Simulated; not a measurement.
# Se2TlNi2, r2SCAN: a self-consistent calculation at fixed positions

Program: an electronic-structure code (development build), plane waves with its own PAW datasets. The cell is strained, with displaced atoms. It was generated, and needn't be a real material.

## Input

Lengths are in Å, energies in eV and positions fractional. Keys for the starting density, mixing and convergence are left out.

```yaml
crystal:
  lattice:
    - [0.06931, 3.878516, 0.022577]
    - [4.021716, 0.06931, -0.018558]
    - [2.077523, 1.93497, -6.755178]
  atoms:
    - { symbol: Se, position: [0.362316, 0.366523, 0.282186] }
    - { symbol: Se, position: [0.646495, 0.636045, 0.726183] }
    - { symbol: Tl, position: [0.012255, 0.002315, 0.989335] }
    - { symbol: Ni, position: [0.751955, 0.250695, 0.489334] }
    - { symbol: Ni, position: [0.256462, 0.765293, 0.50418] }
kpoints:
  mp_grid: { grid: [5, 5, 3], shift: [0.0, 0.5, 0.0] }
magnetization:
  spin_polarized: false
scf:
  occupations: { method: fermi_dirac }
  lower_state_search: "off"
hamiltonian:
  pseudopotentials: { kind: paw }
  xc: r2scan
basis:
  ecutwfc: 500
```

## Result

- Free energy: -34106.5662 eV per cell, -6821.3132 eV per atom (its zero depends on the PAW datasets)
- Energy extrapolated to zero smearing: -34106.4681 eV per cell
- Valence electrons: 81
- k-points at the start of the run: 38
- Spin: not polarised

Electrons near each atom are the smooth valence density's integral over a sphere (radii in Å: Se 1.40, Tl 1.40, Ni 1.38). The spheres may overlap, only waves up to 11 Å⁻¹ are summed, and the values aren't ionic charges.

| Atom | Electrons |
|---|---|
| Se 1 | 15.08 |
| Se 2 | 15.05 |
| Tl 3 | 11.14 |
| Ni 4 | 17.52 |
| Ni 5 | 17.50 |

Long-wave Fourier components of the smooth valence density, as the integral over the cell of the density times exp(-iG·r), in electrons:

| h k l | d, Å | Re | Im |
|---|---|---|---|
| 0 0 1 | 6.757 | -27.7 | 0.20 |
| 0 1 1 | 3.863 | -9.69 | 1.06 |
| 0 1 0 | 3.843 | -6.53 | -0.05 |
| 1 0 0 | 3.738 | -7.45 | -0.20 |
| 1 0 1 | 3.715 | -5.90 | 0.76 |
| 0 0 2 | 3.378 | 14.3 | 3.36 |
| 0 1 2 | 3.014 | 29.8 | -0.37 |
| 0 1 -1 | 2.985 | 25.3 | -0.22 |
| 1 0 -1 | 2.956 | 24.7 | -0.95 |
| 1 0 2 | 2.921 | 22.0 | -1.13 |
| 1 1 1 | 2.841 | 1.16 | 0.02 |
| 1 -1 0 | 2.743 | 0.69 | -1.41 |
| 1 1 0 | 2.620 | 27.9 | -2.36 |
| 1 1 2 | 2.617 | 27.4 | -0.33 |

This state isn't known to be the ground state. Spin polarisation was switched off, and a magnetic state may lie much lower.
